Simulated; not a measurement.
# Ge2Pt2La, a composed functional with spin-orbit coupling: a self-consistent calculation at fixed positions

Program: an electronic-structure code (development build), plane waves with its own PAW datasets. The cell is a known structure type with other elements put in, at an estimated volume. It was generated, and needn't be a real material.

## Input

Lengths are in Å, energies in eV and positions fractional. Keys for the starting density, mixing and convergence are left out.

```yaml
crystal:
  lattice:
    - [0.0, 4.409887, 0.0]
    - [4.409887, 0.0, 0.0]
    - [2.204943, 2.204943, -5.054844]
  atoms:
    - { symbol: Ge, position: [0.375, 0.375, 0.25] }
    - { symbol: Ge, position: [0.625, 0.625, 0.75] }
    - { symbol: Pt, position: [0.75, 0.25, 0.5] }
    - { symbol: Pt, position: [0.25, 0.75, 0.5] }
    - { symbol: La, position: [0.0, 0.0, 0.0] }
kpoints:
  mp_grid: { grid: [3, 3, 2], shift: [0, 0, 0] }
magnetization:
  noncollinear: true
  spin_orbit: true
scf:
  occupations: { method: fermi_dirac, width: 0.0112 }
hamiltonian:
  pseudopotentials: { kind: paw_fr }
  xc: { exchange: pbesol, correlation: pbesol, exx: { coeff: 0.347 } }
basis:
  ecutwfc: 420
```

## Result

The hybrid ran on the mesh above. Its free energy and density were then corrected to a 5×5×4 mesh, by adding the change that a PBEsol run showed between the two meshes.

- Free energy: -39619.8575 eV per cell, -7923.9715 eV per atom (its zero depends on the PAW datasets)
- Valence electrons: 75
- k-points at the start of the run: 8
- Spin: spinor wavefunctions, with every site's spin moment under 0.01 μB

Electrons near each atom are the smooth valence density's integral over a sphere (radii in Å: Ge 1.40, Pt 1.40, La 1.40). The spheres may overlap, only waves up to 11 Å⁻¹ are summed, and the values aren't ionic charges.

| Atom | Electrons |
|---|---|
| Ge 1 | 13.18 |
| Ge 2 | 13.18 |
| Pt 3 | 17.13 |
| Pt 4 | 17.13 |
| La 5 | 8.11 |

Long-wave Fourier components of the smooth valence density, as its integral over the cell times exp(-iG·r), in electrons:

| h k l | d, Å | Re | Im |
|---|---|---|---|
| 0 0 1 | 5.055 | -22.6 | 0.00 |
| 0 1 1 | 4.042 | -9.81 | 0.00 |
| 1 0 1 | 4.042 | -9.81 | 0.00 |
| 0 1 0 | 4.042 | -9.81 | 0.00 |
| 1 0 0 | 4.042 | -9.81 | 0.00 |
| 1 1 1 | 3.118 | 1.28 | 0.00 |
| 1 -1 0 | 3.118 | 1.25 | 0.00 |
| 0 1 2 | 2.678 | 15.9 | 0.00 |
| 0 1 -1 | 2.678 | 15.9 | 0.00 |
| 1 0 2 | 2.678 | 15.9 | 0.00 |
| 1 0 -1 | 2.678 | 15.9 | 0.00 |
| 1 1 0 | 2.654 | 22.3 | 0.00 |
| 1 1 2 | 2.654 | 22.2 | 0.00 |
| 1 -1 1 | 2.654 | 22.2 | 0.00 |

A later search on this cell and these settings reached a state 6.4 meV per atom lower, so the state above isn't the ground state.
